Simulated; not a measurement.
# Ni2LaSi2, HSE06: a self-consistent calculation at fixed positions

Program: an electronic-structure code (development build), plane waves with its own PAW datasets. The cell is a known structure type with other elements put in, then strained and with its atoms displaced. It was generated, and needn't be a real material.

## Input

Lengths are in Å, energies in eV and positions fractional. Keys for the starting density, mixing and convergence are left out.

```yaml
crystal:
  lattice:
    - [-0.013275, 3.972925, -0.030515]
    - [4.000273, -0.013275, 0.091185]
    - [1.88528, 2.01604, -4.710392]
  atoms:
    - { symbol: Ni, position: [0.72123, 0.227064, 0.479288], spin: 2.0 }
    - { symbol: Ni, position: [0.304966, 0.806759, 0.486201], spin: 2.0 }
    - { symbol: La, position: [0.035079, 0.045641, 0.017458] }
    - { symbol: Si, position: [0.418587, 0.41561, 0.230547] }
    - { symbol: Si, position: [0.605489, 0.603117, 0.706762] }
kpoints:
  mp_grid: { grid: [3, 3, 2], shift: [0, 0, 0] }
magnetization:
  spin_polarized: true
scf:
  occupations: { method: fermi_dirac }
hamiltonian:
  pseudopotentials: { kind: paw }
  xc: hse06
basis:
  ecutwfc: 420
```

## Result

The hybrid ran on the mesh above. Its free energy and density were then corrected to a 5×5×4 mesh, by adding the change that a PBE run showed between the two meshes.

- Free energy: -19204.6503 eV per cell, -3840.9301 eV per atom (its zero depends on the PAW datasets)
- Valence electrons: 55
- k-points at the start of the run: 10
- Spin: collinear, with every site's spin moment under 0.01 μB

Electrons near each atom are the smooth valence density's integral over a sphere (radii in Å: Ni 1.38, La 1.40, Si 1.40). The spheres may overlap, only waves up to 11 Å⁻¹ are summed, and the values aren't ionic charges.

| Atom | Electrons |
|---|---|
| Ni 1 | 18.33 |
| Ni 2 | 18.31 |
| La 3 | 8.39 |
| Si 4 | 3.88 |
| Si 5 | 4.10 |

Long-wave Fourier components of the smooth valence density, as its integral over the cell times exp(-iG·r), in electrons:

| h k l | d, Å | Re | Im |
|---|---|---|---|
| 0 0 1 | 4.737 | -25.1 | -4.32 |
| 0 1 0 | 3.744 | 9.74 | -2.22 |
| 1 0 1 | 3.683 | 11.9 | -1.78 |
| 1 0 0 | 3.644 | -5.35 | -0.36 |
| 0 1 1 | 3.624 | -4.73 | -2.34 |
| 1 -1 0 | 2.826 | -21.3 | -0.43 |
| 1 1 1 | 2.809 | -18.3 | -0.03 |
| 0 1 -1 | 2.535 | -2.05 | 0.53 |
| 1 0 2 | 2.490 | -4.07 | -1.85 |
| 1 -1 1 | 2.474 | 26.9 | 3.09 |
| 1 0 -1 | 2.454 | 8.91 | -1.58 |
| 1 1 0 | 2.439 | 23.4 | -5.24 |
| 0 1 2 | 2.425 | 9.98 | -0.14 |
| 1 1 2 | 2.394 | 21.8 | -1.16 |

This state isn't known to be the ground state.
